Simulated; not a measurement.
# Os4S8, a composed functional: a self-consistent calculation at fixed positions

Program: an electronic-structure code (development build), plane waves with its own PAW datasets. The cell is a known structure type with other elements put in, at an estimated volume. It was generated, and needn't be a real material.

## Input

Lengths are in Å, energies in eV and positions fractional. Keys for the starting density, mixing and convergence are left out.

```yaml
crystal:
  lattice:
    - [5.70130299, 0.0, 0.0]
    - [0.0, 5.70130299, 0.0]
    - [0.0, 0.0, 5.70130299]
  atoms:
    - { symbol: Os, position: [0.0, 0.0, 0.0] }
    - { symbol: Os, position: [0.5, 0.0, 0.5] }
    - { symbol: Os, position: [0.5, 0.5, 0.0] }
    - { symbol: Os, position: [0.0, 0.5, 0.5] }
    - { symbol: S, position: [0.384, 0.384, 0.384] }
    - { symbol: S, position: [0.116, 0.616, 0.884] }
    - { symbol: S, position: [0.884, 0.116, 0.616] }
    - { symbol: S, position: [0.616, 0.884, 0.116] }
    - { symbol: S, position: [0.616, 0.616, 0.616] }
    - { symbol: S, position: [0.884, 0.384, 0.116] }
    - { symbol: S, position: [0.116, 0.884, 0.384] }
    - { symbol: S, position: [0.384, 0.116, 0.884] }
kpoints:
  mp_grid: { grid: [3, 3, 3], shift: [0.0, 0.0, 0.0] }
magnetization:
  spin_polarized: false
scf:
  occupations: { method: fermi_dirac }
  lower_state_search: "off"
hamiltonian:
  pseudopotentials: { kind: paw }
  xc: { exchange: rpbe, correlation: lyp }
basis:
  ecutwfc: 420
```

## Result

- Free energy: -52791.1916 eV per cell, -4399.2660 eV per atom (its zero depends on the PAW datasets)
- Energy extrapolated to zero smearing: -52791.1737 eV per cell
- Valence electrons: 112
- k-points at the start of the run: 4
- Spin: not polarised

Electrons near each atom are the smooth valence density's integral over a sphere (radii in Å: Os 1.40, S 1.32). The spheres may overlap, only waves up to 11 Å⁻¹ are summed, and the values aren't ionic charges.

| Atom | Electrons |
|---|---|
| Os 1 | 15.15 |
| Os 2 | 15.15 |
| Os 3 | 15.15 |
| Os 4 | 15.15 |
| S 5 | 5.65 |
| S 6 | 5.65 |
| S 7 | 5.65 |
| S 8 | 5.65 |
| S 9 | 5.65 |
| S 10 | 5.65 |
| S 11 | 5.65 |
| S 12 | 5.65 |

Long-wave Fourier components of the smooth valence density, as its integral over the cell times exp(-iG·r), in electrons:

| h k l | d, Å | Re | Im |
|---|---|---|---|
| 1 1 1 | 3.292 | 30.0 | 0.00 |
| 1 1 -1 | 3.292 | 30.0 | 0.00 |
| 1 -1 1 | 3.292 | 30.0 | 0.00 |
| 1 -1 -1 | 3.292 | 30.0 | 0.00 |
| 0 0 2 | 2.851 | 36.7 | 0.00 |
| 0 2 0 | 2.851 | 36.7 | 0.00 |
| 2 0 0 | 2.851 | 36.7 | 0.00 |
| 0 2 1 | 2.550 | 9.75 | 0.00 |
| 0 2 -1 | 2.550 | -9.75 | 0.00 |
| 1 0 2 | 2.550 | 9.75 | 0.00 |
| 1 0 -2 | 2.550 | -9.75 | 0.00 |
| 2 1 0 | 2.550 | 9.75 | 0.00 |
| 2 -1 0 | 2.550 | -9.75 | 0.00 |
| 1 1 2 | 2.328 | -5.85 | 0.00 |

This state isn't known to be the ground state.
